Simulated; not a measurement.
# Ce4N2Cl6, PBE: a self-consistent calculation at fixed positions

Program: an electronic-structure code (development build), plane waves with its own PAW datasets. The cell is strained, with displaced atoms. It was generated, and needn't be a real material.

## Input

Lengths are in Å, energies in eV and positions fractional. Keys for the starting density, mixing and convergence are left out.

```yaml
crystal:
  lattice:
    - [0.012267, -0.013472, 6.082412]
    - [6.892691, -3.484728, 3.062354]
    - [6.844617, 3.414042, -3.035177]
  atoms:
    - { symbol: Ce, position: [0.179024, 0.921148, 0.26694] }
    - { symbol: Ce, position: [0.838104, 0.079773, 0.726231] }
    - { symbol: Ce, position: [0.317238, 0.271387, 0.916446] }
    - { symbol: Ce, position: [0.685056, 0.733623, 0.082868] }
    - { symbol: "N", position: [0.23408, 0.019689, 0.979338] }
    - { symbol: "N", position: [0.75257, 6.8e-05, 0.999585] }
    - { symbol: Cl, position: [0.749885, 0.492252, 0.489515] }
    - { symbol: Cl, position: [0.253675, 0.495996, 0.51583] }
    - { symbol: Cl, position: [0.306441, 0.980881, 0.610082] }
    - { symbol: Cl, position: [0.658701, 0.021988, 0.369312] }
    - { symbol: Cl, position: [0.192886, 0.616505, 0.988729] }
    - { symbol: Cl, position: [0.827166, 0.386656, 0.009646] }
kpoints:
  mp_grid: { grid: [4, 3, 3], shift: [0.5, 0.5, 0.5] }
magnetization:
  spin_polarized: false
scf:
  occupations: { method: fermi_dirac }
  lower_state_search: "off"
hamiltonian:
  pseudopotentials: { kind: paw }
  xc: pbe
basis:
  ecutwfc: 420
```

## Result

- Free energy: -33571.7385 eV per cell, -2797.6449 eV per atom (its zero depends on the PAW datasets)
- Energy extrapolated to zero smearing: -33571.1090 eV per cell
- Valence electrons: 100
- k-points at the start of the run: 18
- Spin: not polarised

Electrons near each atom are the smooth valence density's integral over a sphere (radii in Å: Ce 1.40, N 1.02, Cl 1.28). The spheres may overlap, only waves up to 11 Å⁻¹ are summed, and the values aren't ionic charges.

| Atom | Electrons |
|---|---|
| Ce 1 | 9.36 |
| Ce 2 | 9.39 |
| Ce 3 | 9.41 |
| Ce 4 | 9.36 |
| N 5 | 4.93 |
| N 6 | 4.88 |
| Cl 7 | 6.28 |
| Cl 8 | 6.27 |
| Cl 9 | 6.24 |
| Cl 10 | 6.25 |
| Cl 11 | 6.23 |
| Cl 12 | 6.23 |

Long-wave Fourier components of the smooth valence density, as its integral over the cell times exp(-iG·r), in electrons:

| h k l | d, Å | Re | Im |
|---|---|---|---|
| 0 1 1 | 6.868 | 16.7 | -0.20 |
| 0 1 0 | 6.181 | 14.4 | -1.09 |
| 0 0 1 | 6.130 | 14.4 | 0.33 |
| 1 1 0 | 5.570 | -0.50 | -1.12 |
| 1 0 -1 | 5.553 | -0.16 | -1.34 |
| 1 1 -1 | 4.568 | -1.47 | -0.71 |
| 1 0 0 | 4.548 | 1.15 | -1.14 |
| 0 2 1 | 3.831 | -9.69 | -0.91 |
| 1 2 0 | 3.821 | 9.72 | -0.53 |
| 1 -1 -1 | 3.799 | 12.8 | -0.47 |
| 0 1 2 | 3.795 | -8.80 | 0.15 |
| 1 0 -2 | 3.787 | -9.70 | 0.71 |
| 1 1 1 | 3.786 | -11.0 | 1.80 |
| 1 2 1 | 3.665 | 0.14 | 1.83 |

This state isn't known to be the ground state.
